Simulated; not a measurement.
# F6SbMg, a composed functional: a self-consistent calculation at fixed positions

Program: an electronic-structure code (development build), plane waves with its own PAW datasets. The cell is a known structure type with other elements put in, at an estimated volume. It was generated, and needn't be a real material.

## Input

Lengths are in Å, energies in eV and positions fractional. Keys for the starting density, mixing and convergence are left out.

```yaml
crystal:
  lattice:
    - [0.0, 4.15304, 4.15304]
    - [4.15304, 0.0, 4.15304]
    - [4.15304, 4.15304, 0.0]
  atoms:
    - { symbol: F, position: [0.24491, 0.24491, 0.75509] }
    - { symbol: F, position: [0.75509, 0.75509, 0.24491] }
    - { symbol: F, position: [0.75509, 0.24491, 0.24491] }
    - { symbol: F, position: [0.24491, 0.75509, 0.75509] }
    - { symbol: F, position: [0.24491, 0.75509, 0.24491] }
    - { symbol: F, position: [0.75509, 0.24491, 0.75509] }
    - { symbol: Sb, position: [0.5, 0.5, 0.5] }
    - { symbol: Mg, position: [0.0, 0.0, 0.0] }
kpoints:
  mp_grid: { grid: [4, 4, 4], shift: [0.0, 0.0, 0.0] }
magnetization:
  spin_polarized: false
scf:
  occupations: { method: fermi_dirac }
  lower_state_search: "off"
hamiltonian:
  pseudopotentials: { kind: paw }
  xc: { exchange: r2scan, correlation: pbesol }
basis:
  ecutwfc: 500
```

## Result

- Free energy: -13309.3808 eV per cell, -1663.6726 eV per atom (its zero depends on the PAW datasets)
- Energy extrapolated to zero smearing: -13309.3317 eV per cell
- Valence electrons: 67
- k-points at the start of the run: 8
- Spin: not polarised

Electrons near each atom are the smooth valence density's integral over a sphere (radii in Å: F 0.96, Sb 1.40, Mg 1.40). The spheres may overlap, only waves up to 11 Å⁻¹ are summed, and the values aren't ionic charges.

| Atom | Electrons |
|---|---|
| F 1 | 6.74 |
| F 2 | 6.74 |
| F 3 | 6.74 |
| F 4 | 6.74 |
| F 5 | 6.74 |
| F 6 | 6.74 |
| Sb 7 | 12.82 |
| Mg 8 | 9.42 |

Long-wave Fourier components of the smooth valence density, as its integral over the cell times exp(-iG·r), in electrons:

| h k l | d, Å | Re | Im |
|---|---|---|---|
| 0 0 1 | 4.795 | -1.87 | 0.00 |
| 0 1 0 | 4.795 | -1.87 | 0.00 |
| 1 0 0 | 4.795 | -1.87 | 0.00 |
| 1 1 1 | 4.795 | -1.87 | 0.00 |
| 0 1 1 | 4.153 | 30.9 | 0.00 |
| 1 0 1 | 4.153 | 30.9 | 0.00 |
| 1 1 0 | 4.153 | 30.9 | 0.00 |
| 1 2 1 | 2.937 | 4.58 | 0.00 |
| 2 1 1 | 2.937 | 4.58 | 0.00 |
| 0 1 -1 | 2.937 | 4.58 | 0.00 |
| 1 0 -1 | 2.937 | 4.58 | 0.00 |
| 1 1 2 | 2.937 | 4.58 | 0.00 |
| 1 -1 0 | 2.937 | 4.58 | 0.00 |
| 1 1 -1 | 2.504 | -1.31 | 0.00 |

This state isn't known to be the ground state.
